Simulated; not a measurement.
# Ru4Er4Ge4, PBE: a self-consistent calculation at fixed positions

Program: an electronic-structure code (development build), plane waves with its own PAW datasets. The cell is strained, with displaced atoms. It was generated, and needn't be a real material.

## Input

Lengths are in Å, energies in eV and positions fractional. Keys for the starting density, mixing and convergence are left out.

```yaml
crystal:
  lattice:
    - [6.87745, -0.379351, 0.195422]
    - [-0.236471, 4.453736, 0.005534]
    - [0.204374, 0.009285, 6.999827]
  atoms:
    - { symbol: Ru, position: [0.361634, 0.273902, 0.41557] }
    - { symbol: Ru, position: [0.152217, 0.729711, 0.907456] }
    - { symbol: Ru, position: [0.836446, 0.208534, 0.059671] }
    - { symbol: Ru, position: [0.645252, 0.754778, 0.551004] }
    - { symbol: Er, position: [0.033298, 0.24486, 0.684491] }
    - { symbol: Er, position: [0.517477, 0.761953, 0.184135] }
    - { symbol: Er, position: [0.508858, 0.224621, 0.786874] }
    - { symbol: Er, position: [0.986655, 0.713519, 0.285441] }
    - { symbol: Ge, position: [0.21683, 0.308429, 0.132322] }
    - { symbol: Ge, position: [0.269009, 0.770556, 0.597335] }
    - { symbol: Ge, position: [0.7151, 0.238147, 0.412724] }
    - { symbol: Ge, position: [0.768905, 0.745455, 0.905549] }
kpoints:
  mp_grid: { grid: [3, 4, 3], shift: [0.5, 0.5, 0.0] }
magnetization:
  spin_polarized: false
scf:
  occupations: { method: fermi_dirac }
  lower_state_search: "off"
hamiltonian:
  pseudopotentials: { kind: paw }
  xc: pbe
basis:
  ecutwfc: 420
```

## Result

- Free energy: -89043.0370 eV per cell, -7420.2531 eV per atom (its zero depends on the PAW datasets)
- Energy extrapolated to zero smearing: -89041.9797 eV per cell
- Valence electrons: 208
- k-points at the start of the run: 18
- Spin: not polarised

Electrons near each atom are the smooth valence density's integral over a sphere (radii in Å: Ru 1.40, Er 1.40, Ge 1.40). The spheres may overlap, only waves up to 11 Å⁻¹ are summed, and the values aren't ionic charges.

| Atom | Electrons |
|---|---|
| Ru 1 | 15.45 |
| Ru 2 | 15.34 |
| Ru 3 | 15.32 |
| Ru 4 | 15.37 |
| Er 5 | 20.20 |
| Er 6 | 20.29 |
| Er 7 | 20.17 |
| Er 8 | 20.22 |
| Ge 9 | 13.36 |
| Ge 10 | 13.47 |
| Ge 11 | 13.49 |
| Ge 12 | 13.38 |

Long-wave Fourier components of the smooth valence density, as its integral over the cell times exp(-iG·r), in electrons:

| h k l | d, Å | Re | Im |
|---|---|---|---|
| 0 0 1 | 6.991 | -2.61 | -1.77 |
| 1 0 0 | 6.839 | -2.87 | 1.76 |
| 1 0 1 | 5.037 | 16.4 | 4.74 |
| 1 0 -1 | 4.753 | 5.74 | 3.79 |
| 0 1 0 | 4.434 | -1.31 | 0.91 |
| 1 -1 0 | 3.919 | -2.65 | 7.13 |
| 0 1 1 | 3.757 | 16.3 | 14.4 |
| 0 1 -1 | 3.732 | -16.9 | -1.13 |
| 1 1 0 | 3.549 | -10.5 | 9.03 |
| 0 0 2 | 3.495 | -12.4 | -5.08 |
| 1 -1 1 | 3.458 | 4.31 | 1.49 |
| 2 0 0 | 3.420 | 8.48 | -13.2 |
| 1 -1 -1 | 3.380 | -5.73 | 9.36 |
| 1 1 1 | 3.212 | 2.74 | 10.7 |

This state isn't known to be the ground state.
